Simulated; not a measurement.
# N6La3V2, revPBE: a self-consistent calculation at fixed positions

Program: an electronic-structure code (development build), plane waves with its own PAW datasets. The cell is a slab in vacuum. It was generated, and needn't be a real material.

## Input

Lengths are in Å, energies in eV and positions fractional. Keys for the starting density, mixing and convergence are left out.

```yaml
crystal:
  lattice:
    - [3.961749, 0.0, 0.0]
    - [2.11163, 10.129753, 0.0]
    - [0.0, 0.0, 20.32291787]
  atoms:
    - { symbol: "N", position: [0.395966, 0.22513, 0.52675827] }
    - { symbol: "N", position: [0.9033, 0.184372, 0.43712942] }
    - { symbol: "N", position: [0.566851, 0.881887, 0.56373433] }
    - { symbol: "N", position: [0.067059, 0.849347, 0.4706855] }
    - { symbol: La, position: [0.995512, 0.059215, 0.54759035] }
    - { symbol: V, position: [0.385401, 0.216895, 0.43690223], spin: 2.0 }
    - { symbol: V, position: [0.586056, 0.827517, 0.47105486], spin: 2.0 }
    - { symbol: "N", position: [0.295576, 0.392434, 0.41824703] }
    - { symbol: "N", position: [0.687978, 0.651017, 0.49313075] }
    - { symbol: La, position: [0.795084, 0.406927, 0.51593108] }
    - { symbol: La, position: [0.164507, 0.700839, 0.58175297] }
kpoints:
  mp_grid: { grid: [5, 2, 1], shift: [0.5, 0.0, 0.0] }
magnetization:
  spin_polarized: true
scf:
  occupations: { method: fermi_dirac }
hamiltonian:
  pseudopotentials: { kind: paw }
  xc: revpbe
efield:
  axis: 3
  dipole_correction: true
basis:
  ecutwfc: 420
```

## Result

- Free energy: -26917.9342 eV per cell, -2447.0849 eV per atom (its zero depends on the PAW datasets)
- Energy extrapolated to zero smearing: -26917.8733 eV per cell
- Valence electrons: 89
- k-points at the start of the run: 6
- Spin: collinear
- Total spin moment of the cell: about 0.9 μB

Electrons near each atom are the smooth valence density's integral over a sphere (radii in Å: N 1.02, La 1.40, V 1.40). The spheres may overlap, only waves up to 11 Å⁻¹ are summed, and the values aren't ionic charges. The spin moments are the program's own, from other spheres that don't overlap.

| Atom | Electrons | Spin moment, μB |
|---|---|---|
| N 1 | 4.84 | 0.00 |
| N 2 | 4.74 | -0.02 |
| N 3 | 4.72 | -0.01 |
| N 4 | 4.75 | -0.02 |
| La 5 | 8.24 | 0.00 |
| V 6 | 13.14 | 0.02 |
| V 7 | 12.84 | 0.09 |
| N 8 | 4.61 | -0.03 |
| N 9 | 4.74 | -0.03 |
| La 10 | 8.20 | 0.04 |
| La 11 | 8.18 | 0.09 |

Long-wave Fourier components of the smooth valence density, as its integral over the cell times exp(-iG·r), in electrons:

| h k l | d, Å | Re | Im |
|---|---|---|---|
| 0 0 1 | 20.323 | -82.9 | -0.67 |
| 0 0 2 | 10.162 | 66.6 | 2.09 |
| 0 1 0 | 10.130 | 8.64 | -2.01 |
| 0 1 1 | 9.066 | -16.8 | 2.44 |
| 0 1 -1 | 9.066 | -0.03 | 1.03 |
| 0 1 2 | 7.174 | 21.3 | -1.98 |
| 0 1 -2 | 7.174 | -6.09 | 0.41 |
| 0 0 3 | 6.774 | -44.9 | -4.21 |
| 0 1 3 | 5.631 | -20.0 | 0.17 |
| 0 1 -3 | 5.631 | 8.24 | -2.15 |
| 0 0 4 | 5.081 | 23.2 | 6.34 |
| 0 2 0 | 5.065 | -22.3 | 6.32 |
| 0 2 1 | 4.915 | 23.3 | -2.16 |
| 0 2 -1 | 4.915 | 18.1 | -10.7 |

This state isn't known to be the ground state.
